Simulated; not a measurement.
# SbY, PBE: a self-consistent calculation at fixed positions

Program: an electronic-structure code (development build), plane waves with its own PAW datasets. The cell is a known structure type with other elements put in, then strained and with its atoms displaced. It was generated, and needn't be a real material.

## Input

Lengths are in Å, energies in eV and positions fractional. Keys for the starting density, mixing and convergence are left out.

```yaml
crystal:
  lattice:
    - [-0.040695, 3.126836, 3.147029]
    - [3.058999, 0.009928, 3.096406]
    - [3.080335, 3.097549, -0.011408]
  atoms:
    - { symbol: Sb, position: [0.007271, 0.94116, 0.0352] }
    - { symbol: "Y", position: [0.481892, 0.493325, 0.491723] }
kpoints:
  mp_grid: { grid: [5, 5, 5], shift: [0.5, 0.0, 0.5] }
magnetization:
  spin_polarized: false
scf:
  occupations: { method: fermi_dirac }
  lower_state_search: "off"
hamiltonian:
  pseudopotentials: { kind: paw }
  xc: pbe
basis:
  ecutwfc: 420
```

## Result

- Free energy: -10335.4019 eV per cell, -5167.7009 eV per atom (its zero depends on the PAW datasets)
- Energy extrapolated to zero smearing: -10335.3976 eV per cell
- Valence electrons: 26
- k-points at the start of the run: 63
- Spin: not polarised

Electrons near each atom are the smooth valence density's integral over a sphere (radii in Å: Sb 1.40, Y 1.40). The spheres may overlap, only waves up to 11 Å⁻¹ are summed, and the values aren't ionic charges.

| Atom | Electrons |
|---|---|
| Sb 1 | 13.31 |
| Y 2 | 8.82 |

Long-wave Fourier components of the smooth valence density, as its integral over the cell times exp(-iG·r), in electrons:

| h k l | d, Å | Re | Im |
|---|---|---|---|
| 1 0 0 | 3.635 | 4.05 | -1.20 |
| 0 0 1 | 3.590 | 3.75 | -2.59 |
| 1 1 1 | 3.572 | 4.07 | -0.24 |
| 0 1 0 | 3.558 | 3.29 | 3.44 |
| 1 1 0 | 3.127 | 14.1 | 3.78 |
| 1 0 1 | 3.107 | 14.1 | -1.54 |
| 0 1 1 | 3.090 | 14.4 | 1.85 |
| 1 0 -1 | 2.220 | 9.91 | 1.36 |
| 2 1 1 | 2.218 | 9.81 | 1.46 |
| 1 -1 0 | 2.197 | 9.32 | -2.38 |
| 0 1 -1 | 2.190 | 8.76 | 3.57 |
| 1 1 2 | 2.184 | 9.64 | 0.10 |
| 1 2 1 | 2.176 | 8.96 | 3.75 |
| 2 1 0 | 1.900 | 2.72 | 0.77 |

This state isn't known to be the ground state.
